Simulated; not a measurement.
# KIr4O8, r2SCAN: a self-consistent calculation at fixed positions

Program: an electronic-structure code (development build), plane waves with its own PAW datasets. The cell is strained, with displaced atoms. It was generated, and needn't be a real material.

## Input

Lengths are in Å, energies in eV and positions fractional. Keys for the starting density, mixing and convergence are left out.

```yaml
crystal:
  lattice:
    - [0.002308, 0.059899, 3.200305]
    - [4.999522, -5.024375, 1.508277]
    - [5.248336, 5.275497, -1.500913]
  atoms:
    - { symbol: K, position: [0.497227, 0.994364, 0.004107] }
    - { symbol: Ir, position: [0.19848, 0.18931, 0.515677] }
    - { symbol: Ir, position: [0.37795, 0.469087, 0.167461] }
    - { symbol: Ir, position: [0.842148, 0.816833, 0.487437] }
    - { symbol: Ir, position: [0.667179, 0.526067, 0.808207] }
    - { symbol: O, position: [0.57049, 0.288946, 0.388755] }
    - { symbol: O, position: [0.80217, 0.605808, 0.291777] }
    - { symbol: O, position: [0.399214, 0.701468, 0.621944] }
    - { symbol: O, position: [0.152666, 0.393635, 0.709464] }
    - { symbol: O, position: [0.822241, 0.04972, 0.652701] }
    - { symbol: O, position: [0.843422, 0.341827, 0.047129] }
    - { symbol: O, position: [0.198984, 0.954731, 0.345851] }
    - { symbol: O, position: [0.113294, 0.648318, 0.950191] }
kpoints:
  mp_grid: { grid: [6, 3, 3], shift: [0.5, 0.5, 0.0] }
magnetization:
  spin_polarized: false
scf:
  occupations: { method: gaussian, width: 0.0121 }
  lower_state_search: "off"
hamiltonian:
  pseudopotentials: { kind: paw }
  xc: r2scan
basis:
  ecutwfc: 500
```

## Result

- Free energy: -53875.7295 eV per cell, -4144.2869 eV per atom (its zero depends on the PAW datasets)
- Energy extrapolated to zero smearing: -53875.7290 eV per cell
- Valence electrons: 125
- k-points at the start of the run: 27
- Spin: not polarised

Electrons near each atom are the smooth valence density's integral over a sphere (radii in Å: K 1.40, Ir 1.40, O 0.95). The spheres may overlap, only waves up to 11 Å⁻¹ are summed, and the values aren't ionic charges.

| Atom | Electrons |
|---|---|
| K 1 | 7.80 |
| Ir 2 | 16.19 |
| Ir 3 | 16.22 |
| Ir 4 | 16.06 |
| Ir 5 | 16.39 |
| O 6 | 5.72 |
| O 7 | 5.68 |
| O 8 | 5.76 |
| O 9 | 5.75 |
| O 10 | 5.65 |
| O 11 | 5.69 |
| O 12 | 5.62 |
| O 13 | 5.70 |

Long-wave Fourier components of the smooth valence density, as the integral over the cell of the density times exp(-iG·r), in electrons:

| h k l | d, Å | Re | Im |
|---|---|---|---|
| 0 0 1 | 7.461 | -16.6 | 1.42 |
| 0 1 0 | 7.106 | -17.9 | -0.87 |
| 0 1 -1 | 5.173 | -20.1 | 1.60 |
| 0 1 1 | 5.119 | -25.3 | -1.42 |
| 0 0 2 | 3.731 | 11.3 | -2.89 |
| 0 2 0 | 3.553 | 9.77 | 0.73 |
| 0 1 -2 | 3.317 | 32.6 | -2.53 |
| 0 1 2 | 3.289 | 17.9 | 0.70 |
| 0 2 -1 | 3.221 | 16.5 | 0.31 |
| 0 2 1 | 3.195 | 34.8 | 1.26 |
| 1 0 0 | 3.088 | -3.02 | 1.00 |
| 1 1 0 | 3.053 | -2.71 | 0.05 |
| 1 0 -1 | 3.053 | -4.03 | -1.73 |
| 1 1 -1 | 3.024 | -1.24 | 0.40 |

This state isn't known to be the ground state.
